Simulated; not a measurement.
# In2LiRhHgIO6H3, r2SCAN: a self-consistent calculation at fixed positions

Program: an electronic-structure code (development build), plane waves with its own PAW datasets. The cell is a stack of two films. It was generated, and needn't be a real material.

## Input

Lengths are in Å, energies in eV and positions fractional. Keys for the starting density, mixing and convergence are left out.

```yaml
crystal:
  lattice:
    - [4.515115, -0.000624, 0.074966]
    - [2.22604, 4.482868, 0.167322]
    - [0.15337, 0.28658, 9.667013]
  atoms:
    - { symbol: In, position: [0.771967, 0.388103, 0.135448] }
    - { symbol: In, position: [0.437842, 0.062528, 0.299916] }
    - { symbol: Li, position: [0.419688, 0.076655, 0.042823] }
    - { symbol: Rh, position: [0.107225, 0.731202, 0.215606] }
    - { symbol: Hg, position: [0.609394, 0.34126, 0.6169] }
    - { symbol: I, position: [0.161648, 0.070107, 0.905361] }
    - { symbol: O, position: [0.370034, 0.657062, 0.459364] }
    - { symbol: O, position: [0.183487, 0.360852, 0.805546] }
    - { symbol: O, position: [0.096446, 0.323234, 0.412758] }
    - { symbol: H, position: [0.292571, 0.338762, 0.442116] }
    - { symbol: O, position: [0.891525, 0.018717, 0.761741] }
    - { symbol: O, position: [0.502631, 0.78983, 0.7812] }
    - { symbol: H, position: [0.56021, 0.793895, 0.888131] }
    - { symbol: O, position: [0.75077, 0.883625, 0.438213] }
    - { symbol: H, position: [0.802663, 0.843613, 0.549252] }
kpoints:
  mp_grid: { grid: [5, 4, 2], shift: [0.0, 0.5, 0.5] }
magnetization:
  spin_polarized: false
scf:
  occupations: { method: methfessel_paxton, width: 0.0147 }
  lower_state_search: "off"
hamiltonian:
  pseudopotentials: { kind: paw }
  xc: r2scan
basis:
  ecutwfc: 500
```

## Result

- Free energy: -42638.2394 eV per cell, -2842.5493 eV per atom (its zero depends on the PAW datasets)
- Energy extrapolated to zero smearing: -42638.2393 eV per cell
- Valence electrons: 122
- k-points at the start of the run: 20
- Spin: not polarised

Electrons near each atom are the smooth valence density's integral over a sphere (radii in Å: In 1.40, Li 1.40, Rh 1.40, Hg 1.40, I 1.40, O 0.95, H 0.66). The spheres may overlap, only waves up to 11 Å⁻¹ are summed, and the values aren't ionic charges.

| Atom | Electrons |
|---|---|
| In 1 | 11.45 |
| In 2 | 12.20 |
| Li 3 | 4.44 |
| Rh 4 | 15.99 |
| Hg 5 | 18.60 |
| I 6 | 16.20 |
| O 7 | 5.47 |
| O 8 | 5.79 |
| O 9 | 5.88 |
| H 10 | 1.09 |
| O 11 | 5.65 |
| O 12 | 5.75 |
| H 13 | 0.94 |
| O 14 | 5.80 |
| H 15 | 0.75 |

Long-wave Fourier components of the smooth valence density, as its integral over the cell times exp(-iG·r), in electrons:

| h k l | d, Å | Re | Im |
|---|---|---|---|
| 0 0 1 | 9.651 | -4.12 | -4.70 |
| 0 0 2 | 4.825 | -15.7 | 3.17 |
| 0 1 0 | 4.477 | 7.01 | -11.9 |
| 0 1 1 | 4.156 | 25.0 | 3.66 |
| 1 0 0 | 4.044 | -3.13 | -7.11 |
| 1 1 0 | 4.016 | 10.0 | -4.21 |
| 0 1 -1 | 3.974 | -4.25 | -1.95 |
| 1 1 1 | 3.783 | 6.27 | -8.32 |
| 1 0 1 | 3.734 | 11.2 | -17.7 |
| 1 0 -1 | 3.726 | 21.3 | -3.73 |
| 1 1 -1 | 3.637 | -12.0 | -26.6 |
| 0 1 2 | 3.383 | -9.48 | 16.9 |
| 0 0 3 | 3.217 | -13.9 | 5.95 |
| 0 1 -2 | 3.190 | 1.96 | -31.6 |

This state isn't known to be the ground state.
